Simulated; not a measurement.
# Na5SCoO2, PBE: a self-consistent calculation at fixed positions

Program: an electronic-structure code (development build), plane waves with its own PAW datasets. The cell is strained, with displaced atoms. It was generated, and needn't be a real material.

## Input

Lengths are in Å, energies in eV and positions fractional. Keys for the starting density, mixing and convergence are left out.

```yaml
crystal:
  lattice:
    - [4.567657, -0.011423, -0.004616]
    - [-0.011423, 4.573065, -0.003458]
    - [-0.008087, -0.006059, 8.035893]
  atoms:
    - { symbol: Na, position: [0.007495, 0.07098, 0.486838] }
    - { symbol: S, position: [0.520675, 0.433705, 0.490841] }
    - { symbol: Na, position: [0.02312, 0.541992, 0.287156] }
    - { symbol: Na, position: [0.491787, 0.032399, 0.257225] }
    - { symbol: Na, position: [0.050617, 0.542138, 0.75578] }
    - { symbol: Na, position: [0.537434, 0.943097, 0.751223] }
    - { symbol: Co, position: [0.045067, 0.997524, 0.993516] }
    - { symbol: O, position: [0.027952, 0.963872, 0.216967] }
    - { symbol: O, position: [0.950616, 0.003494, 0.786266] }
kpoints:
  mp_grid: { grid: [4, 4, 3], shift: [0.0, 0.0, 0.5] }
magnetization:
  spin_polarized: false
scf:
  occupations: { method: fermi_dirac }
  lower_state_search: "off"
hamiltonian:
  pseudopotentials: { kind: paw }
  xc: pbe
basis:
  ecutwfc: 420
```

## Result

- Free energy: -14597.8815 eV per cell, -1621.9868 eV per atom (its zero depends on the PAW datasets)
- Energy extrapolated to zero smearing: -14597.7227 eV per cell
- Valence electrons: 80
- k-points at the start of the run: 26
- Spin: not polarised

Electrons near each atom are the smooth valence density's integral over a sphere (radii in Å: Na 1.40, S 1.32, Co 1.39, O 0.95). The spheres may overlap, only waves up to 11 Å⁻¹ are summed, and the values aren't ionic charges.

| Atom | Electrons |
|---|---|
| Na 1 | 8.42 |
| S 2 | 5.30 |
| Na 3 | 8.54 |
| Na 4 | 8.45 |
| Na 5 | 8.39 |
| Na 6 | 8.61 |
| Co 7 | 17.34 |
| O 8 | 5.68 |
| O 9 | 5.72 |

Long-wave Fourier components of the smooth valence density, as its integral over the cell times exp(-iG·r), in electrons:

| h k l | d, Å | Re | Im |
|---|---|---|---|
| 0 0 1 | 8.036 | 2.89 | -0.18 |
| 0 1 0 | 4.573 | 28.2 | 1.31 |
| 1 0 0 | 4.568 | 27.7 | -5.33 |
| 0 0 2 | 4.018 | -12.7 | 7.68 |
| 0 1 -1 | 3.977 | 17.7 | 5.10 |
| 1 0 -1 | 3.974 | 14.3 | -3.87 |
| 0 1 1 | 3.972 | 11.3 | 4.81 |
| 1 0 1 | 3.967 | 8.06 | -3.74 |
| 1 -1 0 | 3.240 | 4.17 | -1.43 |
| 1 1 0 | 3.224 | 5.11 | 2.51 |
| 0 1 -2 | 3.021 | 6.97 | -8.19 |
| 1 0 -2 | 3.020 | 8.75 | -6.92 |
| 0 1 2 | 3.016 | 7.40 | -9.61 |
| 1 0 2 | 3.014 | 8.77 | 2.30 |

This state isn't known to be the ground state.
